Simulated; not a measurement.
# Ag, a composed functional: a self-consistent calculation at fixed positions

Program: an electronic-structure code (development build), plane waves with its own PAW datasets. The cell is a known structure type with other elements put in, then strained and with its atoms displaced. It was generated, and needn't be a real material.

## Input

Lengths are in Å, energies in eV and positions fractional. Keys for the starting density, mixing and convergence are left out.

```yaml
crystal:
  lattice:
    - [-0.014619, 2.088587, 2.076015]
    - [2.083044, -0.005284, 2.066679]
    - [2.074986, 2.071193, 0.002775]
  atoms:
    - { symbol: Ag, position: [0.025483, 0.960776, 0.026637] }
kpoints:
  mp_grid: { grid: [7, 7, 7], shift: [0.0, 0.0, 0.5] }
magnetization:
  spin_polarized: false
scf:
  occupations: { method: fermi_dirac }
  lower_state_search: "off"
hamiltonian:
  pseudopotentials: { kind: paw }
  xc: { exchange: r2scan, correlation: pbe }
basis:
  ecutwfc: 500
```

## Result

- Free energy: -7603.5837 eV per cell, -7603.5837 eV per atom (its zero depends on the PAW datasets)
- Energy extrapolated to zero smearing: -7603.5787 eV per cell
- Valence electrons: 19
- k-points at the start of the run: 172
- Spin: not polarised

Electrons near each atom are the smooth valence density's integral over a sphere (radii in Å: Ag 1.40). The spheres may overlap, only waves up to 11 Å⁻¹ are summed, and the values aren't ionic charges.

| Atom | Electrons |
|---|---|
| Ag 1 | 18.06 |

Long-wave Fourier components of the smooth valence density, as its integral over the cell times exp(-iG·r), in electrons:

| h k l | d, Å | Re | Im |
|---|---|---|---|
| 1 0 0 | 2.417 | 10.3 | -1.67 |
| 0 1 0 | 2.403 | 10.1 | 2.54 |
| 1 1 1 | 2.395 | 10.3 | -0.84 |
| 0 0 1 | 2.390 | 10.2 | -1.73 |
| 0 1 1 | 2.086 | 8.85 | 0.70 |
| 1 0 1 | 2.082 | 8.38 | -2.85 |
| 1 1 0 | 2.070 | 8.75 | 0.76 |
| 1 -1 0 | 1.482 | 4.53 | -1.95 |
| 2 1 1 | 1.472 | 4.72 | -1.16 |
| 1 0 -1 | 1.472 | 4.85 | 0.04 |
| 1 2 1 | 1.467 | 4.75 | 0.79 |
| 1 1 2 | 1.466 | 4.65 | -1.18 |
| 0 1 -1 | 1.464 | 4.38 | 1.93 |
| 1 -1 -1 | 1.262 | 3.09 | -0.76 |

This state isn't known to be the ground state.
